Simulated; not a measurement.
# Fe4O4Cl4, r2SCAN +U: a self-consistent calculation at fixed positions

Program: an electronic-structure code (development build), plane waves with its own PAW datasets. The cell matches entry 1010309 of the Crystallography Open Database, at 1.043 times its volume per atom.

## Input

Lengths are in Å, energies in eV and positions fractional. Keys for the starting density, mixing and convergence are left out.

```yaml
crystal:
  lattice:
    - [3.80288889, 0.0, 0.0]
    - [0.0, 8.06212445, 0.0]
    - [0.0, 0.0, 6.69308445]
  atoms:
    - { symbol: Fe, position: [0.0, 0.097, 0.25], spin: 4.0 }
    - { symbol: Fe, position: [0.0, 0.097, 0.75], spin: 4.0 }
    - { symbol: Fe, position: [0.5, 0.903, 0.0], spin: 4.0 }
    - { symbol: Fe, position: [0.5, 0.903, 0.5], spin: 4.0 }
    - { symbol: O, position: [0.0, 0.917, 0.0], spin: 0.0 }
    - { symbol: O, position: [0.0, 0.917, 0.5], spin: 0.0 }
    - { symbol: O, position: [0.5, 0.083, 0.25], spin: 0.0 }
    - { symbol: O, position: [0.5, 0.083, 0.75], spin: 0.0 }
    - { symbol: Cl, position: [0.0, 0.305, 0.0], spin: 0.0 }
    - { symbol: Cl, position: [0.0, 0.305, 0.5], spin: 0.0 }
    - { symbol: Cl, position: [0.5, 0.695, 0.25], spin: 0.0 }
    - { symbol: Cl, position: [0.5, 0.695, 0.75], spin: 0.0 }
kpoints:
  mp_grid: { grid: [5, 3, 3], shift: [0.0, 0.0, 0.5] }
magnetization:
  spin_polarized: true
scf:
  occupations: { method: gaussian, width: 0.0403 }
hamiltonian:
  pseudopotentials: { kind: paw }
  xc: r2scan
  hubbard:
    projectors: all-electron-ortho-atomic
    sites: [{ species: Fe, l: d, u: 3.22, j: 0.82 }]
total_charge: -1
basis:
  ecutwfc: 500
```

## Result

- Free energy: -24547.1315 eV per cell, -2045.5943 eV per atom (its zero depends on the PAW datasets)
- Energy extrapolated to zero smearing: -24547.1302 eV per cell
- Valence electrons: 117
- k-points at the start of the run: 23 (the crystal's symmetry wasn't imposed)
- Spin: collinear
- Total spin moment of the cell: about 19.0 μB

Electrons near each atom are the smooth valence density's integral over a sphere (radii in Å: Fe 1.40, O 0.95, Cl 1.28). The spheres may overlap, only waves up to 11 Å⁻¹ are summed, and the values aren't ionic charges. The spin moments are the program's own, from other spheres that don't overlap.

| Atom | Electrons | Spin moment, μB |
|---|---|---|
| Fe 1 | 15.71 | 3.79 |
| Fe 2 | 15.86 | 3.47 |
| Fe 3 | 15.70 | 3.80 |
| Fe 4 | 15.70 | 3.80 |
| O 5 | 5.79 | 0.39 |
| O 6 | 5.79 | 0.39 |
| O 7 | 5.78 | 0.40 |
| O 8 | 5.78 | 0.38 |
| Cl 9 | 6.32 | 0.17 |
| Cl 10 | 6.32 | 0.17 |
| Cl 11 | 6.31 | 0.19 |
| Cl 12 | 6.31 | 0.19 |

Long-wave Fourier components of the smooth valence density, as its integral over the cell times exp(-iG·r), in electrons:

| h k l | d, Å | Re | Im |
|---|---|---|---|
| 0 1 0 | 8.062 | 60.5 | -0.09 |
| 0 0 1 | 6.693 | 0.00 | 0.09 |
| 0 1 1 | 5.150 | 0.06 | 0.12 |
| 0 1 -1 | 5.150 | -0.06 | -0.12 |
| 0 2 0 | 4.031 | 13.0 | -0.03 |
| 1 0 0 | 3.803 | 0.24 | 0.00 |
| 0 2 1 | 3.453 | 0.13 | 0.05 |
| 0 2 -1 | 3.453 | -0.14 | -0.05 |
| 1 1 0 | 3.439 | 0.13 | -33.2 |
| 1 -1 0 | 3.439 | 0.13 | 33.2 |
| 0 0 2 | 3.346 | -0.11 | 0.00 |
| 1 0 1 | 3.306 | 0.00 | 0.12 |
| 1 0 -1 | 3.306 | 0.00 | -0.12 |
| 0 1 2 | 3.091 | -0.11 | 21.2 |

This state isn't known to be the ground state.
